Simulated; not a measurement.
# Er4Mg4, a composed functional: a self-consistent calculation at fixed positions

Program: an electronic-structure code (development build), plane waves with its own PAW datasets. The cell is strained, with displaced atoms. It was generated, and needn't be a real material.

## Input

Lengths are in Å, energies in eV and positions fractional. Keys for the starting density, mixing and convergence are left out.

```yaml
crystal:
  lattice:
    - [3.844891, 8.9e-05, -3.845466]
    - [0.000346, 7.689592, 0.000167]
    - [3.845191, 0.000256, 3.845766]
  atoms:
    - { symbol: Er, position: [0.009807, 0.994963, 0.974915] }
    - { symbol: Er, position: [0.007267, 0.472755, 0.008658] }
    - { symbol: Er, position: [0.559436, 0.979176, 0.507478] }
    - { symbol: Er, position: [0.520537, 0.478654, 0.528991] }
    - { symbol: Mg, position: [0.988779, 0.224796, 0.479646] }
    - { symbol: Mg, position: [0.98154, 0.725657, 0.473914] }
    - { symbol: Mg, position: [0.48613, 0.273736, 0.051607] }
    - { symbol: Mg, position: [0.497384, 0.752917, 0.987328] }
kpoints:
  mp_grid: { grid: [4, 3, 4], shift: [0.5, 0.0, 0.5] }
magnetization:
  spin_polarized: false
scf:
  occupations: { method: gaussian, width: 0.1504 }
  lower_state_search: standard
hamiltonian:
  pseudopotentials: { kind: paw }
  xc: { exchange: r2scan, correlation: pbe }
basis:
  ecutwfc: 500
```

## Result

- Free energy: -56083.4346 eV per cell, -7010.4293 eV per atom (its zero depends on the PAW datasets)
- Energy extrapolated to zero smearing: -56083.0410 eV per cell
- Valence electrons: 128
- k-points at the start of the run: 24
- Spin: not polarised

Electrons near each atom are the smooth valence density's integral over a sphere (radii in Å: Er 1.40, Mg 1.40). The spheres may overlap, only waves up to 11 Å⁻¹ are summed, and the values aren't ionic charges.

| Atom | Electrons |
|---|---|
| Er 1 | 19.87 |
| Er 2 | 19.90 |
| Er 3 | 19.91 |
| Er 4 | 19.90 |
| Mg 5 | 8.95 |
| Mg 6 | 8.90 |
| Mg 7 | 8.95 |
| Mg 8 | 8.90 |

Long-wave Fourier components of the smooth valence density, as the integral over the cell of the density times exp(-iG·r), in electrons:

| h k l | d, Å | Re | Im |
|---|---|---|---|
| 0 1 0 | 7.690 | -0.87 | -2.79 |
| 0 0 1 | 5.438 | -0.23 | 1.60 |
| 1 0 0 | 5.438 | 1.37 | 8.07 |
| 0 1 1 | 4.440 | -4.23 | -0.08 |
| 1 1 0 | 4.440 | 0.83 | 1.50 |
| 0 1 -1 | 4.440 | 1.63 | -3.73 |
| 1 -1 0 | 4.440 | 4.03 | 6.32 |
| 1 0 -1 | 3.846 | 34.2 | -9.76 |
| 1 0 1 | 3.845 | 33.1 | -14.6 |
| 0 2 0 | 3.845 | 33.8 | 13.1 |
| 1 -1 -1 | 3.439 | 2.39 | -5.84 |
| 1 1 -1 | 3.439 | -2.59 | -11.9 |
| 1 1 1 | 3.439 | 3.43 | -1.14 |
| 1 -1 1 | 3.439 | -2.44 | 3.67 |

This state isn't known to be the ground state. Spin polarisation was switched off, and a magnetic state may lie much lower.
